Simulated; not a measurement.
# YbTa2Si2, r2SCAN: a self-consistent calculation at fixed positions

Program: an electronic-structure code (development build), plane waves with its own PAW datasets. The cell is a known structure type with other elements put in, then strained and with its atoms displaced. It was generated, and needn't be a real material.

## Input

Lengths are in Å, energies in eV and positions fractional. Keys for the starting density, mixing and convergence are left out.

```yaml
crystal:
  lattice:
    - [0.044551, 4.290761, 0.027012]
    - [4.433977, 0.044551, 0.020963]
    - [2.214773, 2.136097, -5.087859]
  atoms:
    - { symbol: Yb, position: [0.02109, 0.002017, 0.010157] }
    - { symbol: Ta, position: [0.759735, 0.230101, 0.499851] }
    - { symbol: Ta, position: [0.243307, 0.744865, 0.508279] }
    - { symbol: Si, position: [0.399187, 0.36978, 0.253011] }
    - { symbol: Si, position: [0.600697, 0.610735, 0.769897] }
kpoints:
  mp_grid: { grid: [5, 5, 4], shift: [0.0, 0.0, 0.0] }
magnetization:
  spin_polarized: false
scf:
  occupations: { method: fermi_dirac, width: 0.0214 }
  lower_state_search: standard
hamiltonian:
  pseudopotentials: { kind: paw }
  xc: r2scan
basis:
  ecutwfc: 500
```

## Result

- Free energy: -34973.9113 eV per cell, -6994.7823 eV per atom (its zero depends on the PAW datasets)
- Energy extrapolated to zero smearing: -34973.9076 eV per cell
- Valence electrons: 58
- k-points at the start of the run: 51
- Spin: not polarised

Electrons near each atom are the smooth valence density's integral over a sphere (radii in Å: Yb 1.40, Ta 1.40, Si 1.40). The spheres may overlap, only waves up to 11 Å⁻¹ are summed, and the values aren't ionic charges.

| Atom | Electrons |
|---|---|
| Yb 1 | 22.00 |
| Ta 2 | 11.33 |
| Ta 3 | 11.32 |
| Si 4 | 3.84 |
| Si 5 | 3.76 |

Long-wave Fourier components of the smooth valence density, as its integral over the cell times exp(-iG·r), in electrons:

| h k l | d, Å | Re | Im |
|---|---|---|---|
| 0 0 1 | 5.111 | 0.56 | -0.82 |
| 0 1 0 | 4.081 | 16.9 | -0.37 |
| 0 1 1 | 4.053 | 14.7 | -1.50 |
| 1 0 0 | 3.973 | 16.4 | -2.51 |
| 1 0 1 | 3.938 | 15.5 | -3.49 |
| 1 1 1 | 3.115 | 5.22 | -4.14 |
| 1 -1 0 | 3.052 | 5.56 | -0.95 |
| 0 1 -1 | 2.714 | 16.3 | 0.90 |
| 0 1 2 | 2.690 | 17.4 | -2.20 |
| 1 0 -1 | 2.684 | 15.3 | -1.00 |
| 1 1 0 | 2.678 | 26.7 | -1.40 |
| 1 0 2 | 2.652 | 15.8 | -4.06 |
| 1 1 2 | 2.642 | 25.5 | -3.87 |
| 1 -1 -1 | 2.623 | 26.1 | -1.52 |

This state isn't known to be the ground state.
